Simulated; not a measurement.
# O6IrReLu2Ba2Ga2H2Sn2, PBE: a self-consistent calculation at fixed positions

Program: an electronic-structure code (development build), plane waves with its own PAW datasets. The cell is a stack of two films. It was generated, and needn't be a real material.

## Input

Lengths are in Å, energies in eV and positions fractional. Keys for the starting density, mixing and convergence are left out.

```yaml
crystal:
  lattice:
    - [5.156601, 0.03979, -0.032067]
    - [0.037042, 4.933904, 0.10736]
    - [-0.07115, 0.255888, 11.665767]
  atoms:
    - { symbol: O, position: [0.122477, 0.048298, 0.272965] }
    - { symbol: O, position: [0.192678, 0.522241, 0.272959] }
    - { symbol: O, position: [0.649006, 0.493075, 0.274765] }
    - { symbol: O, position: [0.591781, 0.994196, 0.262086] }
    - { symbol: Ir, position: [0.897434, 0.802378, 0.257038] }
    - { symbol: Re, position: [0.384574, 0.29541, 0.272482] }
    - { symbol: Lu, position: [0.383108, 0.765988, 0.087905] }
    - { symbol: Lu, position: [0.860052, 0.261315, 0.094418] }
    - { symbol: O, position: [0.891387, 0.766544, 0.086936] }
    - { symbol: O, position: [0.385764, 0.292974, 0.095957] }
    - { symbol: Ba, position: [0.795644, 0.300525, 0.539102] }
    - { symbol: Ba, position: [0.820167, 0.807904, 0.842875] }
    - { symbol: Ga, position: [0.340432, 0.821753, 0.43701] }
    - { symbol: Ga, position: [0.356415, 0.321642, 0.735308] }
    - { symbol: H, position: [0.666249, 0.8225, 0.439284] }
    - { symbol: H, position: [0.670453, 0.315777, 0.733836] }
    - { symbol: Sn, position: [0.240189, 0.828604, 0.6292] }
    - { symbol: Sn, position: [0.253243, 0.34057, 0.933715] }
kpoints:
  mp_grid: { grid: [4, 4, 2], shift: [0.5, 0.0, 0.5] }
magnetization:
  spin_polarized: false
scf:
  occupations: { method: fermi_dirac }
  lower_state_search: "off"
hamiltonian:
  pseudopotentials: { kind: paw }
  xc: pbe
basis:
  ecutwfc: 420
```

## Result

- Free energy: -87209.7394 eV per cell, -4844.9855 eV per atom (its zero depends on the PAW datasets)
- Energy extrapolated to zero smearing: -87209.6432 eV per cell
- Valence electrons: 194
- k-points at the start of the run: 16
- Spin: not polarised

Electrons near each atom are the smooth valence density's integral over a sphere (radii in Å: O 0.95, Ir 1.40, Re 1.40, Lu 1.40, Ba 1.40, Ga 1.40, H 0.66, Sn 1.40). The spheres may overlap, only waves up to 11 Å⁻¹ are summed, and the values aren't ionic charges.

| Atom | Electrons |
|---|---|
| O 1 | 6.08 |
| O 2 | 6.38 |
| O 3 | 5.99 |
| O 4 | 5.98 |
| Ir 5 | 17.35 |
| Re 6 | 16.93 |
| Lu 7 | 22.87 |
| Lu 8 | 22.90 |
| O 9 | 5.67 |
| O 10 | 5.80 |
| Ba 11 | 7.39 |
| Ba 12 | 7.40 |
| Ga 13 | 12.21 |
| Ga 14 | 12.30 |
| H 15 | 0.66 |
| H 16 | 0.70 |
| Sn 17 | 12.48 |
| Sn 18 | 12.71 |

Long-wave Fourier components of the smooth valence density, as its integral over the cell times exp(-iG·r), in electrons:

| h k l | d, Å | Re | Im |
|---|---|---|---|
| 0 0 1 | 11.657 | 30.1 | -52.9 |
| 0 0 2 | 5.828 | -17.4 | -33.0 |
| 1 0 0 | 5.156 | -10.6 | -26.2 |
| 0 1 0 | 4.930 | 0.38 | 1.31 |
| 1 0 -1 | 4.738 | -6.99 | 7.06 |
| 1 0 1 | 4.693 | 16.0 | 4.66 |
| 0 1 1 | 4.614 | -1.52 | -18.4 |
| 0 1 -1 | 4.471 | -17.7 | -8.10 |
| 1 0 -2 | 3.886 | -2.91 | 0.72 |
| 0 0 3 | 3.886 | 7.15 | -9.47 |
| 0 1 2 | 3.848 | 1.77 | 2.69 |
| 1 0 2 | 3.837 | 4.66 | -3.88 |
| 0 1 -2 | 3.685 | 0.45 | 8.64 |
| 1 1 0 | 3.591 | 14.6 | 1.66 |

This state isn't known to be the ground state.
